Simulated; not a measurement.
# HoS2Rb, PBEsol with spin-orbit coupling: a self-consistent calculation at fixed positions

Program: an electronic-structure code (development build), plane waves with its own PAW datasets. The cell is strained, with displaced atoms. It was generated, and needn't be a real material.

## Input

Lengths are in Å, energies in eV and positions fractional. Keys for the starting density, mixing and convergence are left out.

```yaml
crystal:
  lattice:
    - [2.009963, 3.496997, 0.042878]
    - [-2.035791, 3.511909, -0.002381]
    - [0.093977, -2.2922, 7.79451]
  atoms:
    - { symbol: Ho, position: [0.500732, 0.458068, 0.517669], spin: 4, spin_axis: [0.01157, -0.28211, 0.95931] }
    - { symbol: S, position: [0.235928, 0.341389, 0.702316] }
    - { symbol: S, position: [0.631114, 0.818802, 0.31182] }
    - { symbol: Rb, position: [0.995095, 0.970887, 0.020507] }
kpoints:
  mp_grid: { grid: [5, 5, 3], shift: [0.5, 0.0, 0.5] }
magnetization:
  noncollinear: true
  spin_orbit: true
scf:
  occupations: { method: fermi_dirac, width: 0.0481 }
hamiltonian:
  pseudopotentials: { kind: paw_fr }
  xc: pbesol
basis:
  ecutwfc: 420
```

## Result

- Free energy: -16214.0426 eV per cell, -4053.5107 eV per atom (its zero depends on the PAW datasets)
- Energy extrapolated to zero smearing: -16214.0420 eV per cell
- Valence electrons: 42
- k-points at the start of the run: 75
- Spin: spinor wavefunctions
- Total spin moment of the cell: about (0.5, -3.7, 0.8) μB

Electrons near each atom are the smooth valence density's integral over a sphere (radii in Å: Ho 1.40, S 1.32, Rb 1.40). The spheres may overlap, only waves up to 11 Å⁻¹ are summed, and the values aren't ionic charges. The spin moments are the program's own, under a smooth weight round each atom that overlaps its neighbours', so an atom can show some of a neighbour's spin and they needn't add up to the total.

| Atom | Electrons | Spin moment (x, y, z), μB |
|---|---|---|
| Ho 1 | 18.98 | 0.45, -3.39, 0.73 |
| S 2 | 5.47 | 0.01, -0.07, 0.01 |
| S 3 | 5.34 | 0.01, -0.05, 0.01 |
| Rb 4 | 7.48 | 0.00, 0.00, 0.00 |

Long-wave Fourier components of the smooth valence density, as its integral over the cell times exp(-iG·r), in electrons:

| h k l | d, Å | Re | Im |
|---|---|---|---|
| 0 0 1 | 7.806 | -15.1 | 1.27 |
| 0 0 2 | 3.903 | 14.6 | -4.30 |
| 0 1 0 | 3.469 | -9.76 | -2.73 |
| 1 0 0 | 3.466 | -11.8 | -0.66 |
| 1 1 -1 | 3.460 | -4.43 | -3.87 |
| 0 1 -1 | 3.379 | 12.8 | 9.46 |
| 1 1 0 | 3.368 | 12.7 | 5.29 |
| 1 0 -1 | 3.324 | 14.5 | 0.09 |
| 1 0 1 | 3.032 | 22.9 | 0.04 |
| 0 1 1 | 2.996 | 21.9 | -0.43 |
| 1 1 -2 | 2.992 | 18.0 | 8.05 |
| 0 1 -2 | 2.830 | -4.93 | -5.79 |
| 1 1 1 | 2.821 | -9.19 | -1.57 |
| 1 0 -2 | 2.767 | -5.44 | 0.21 |

This state isn't known to be the ground state. An open f shell has many self-consistent states, and a run often ends in a higher one.
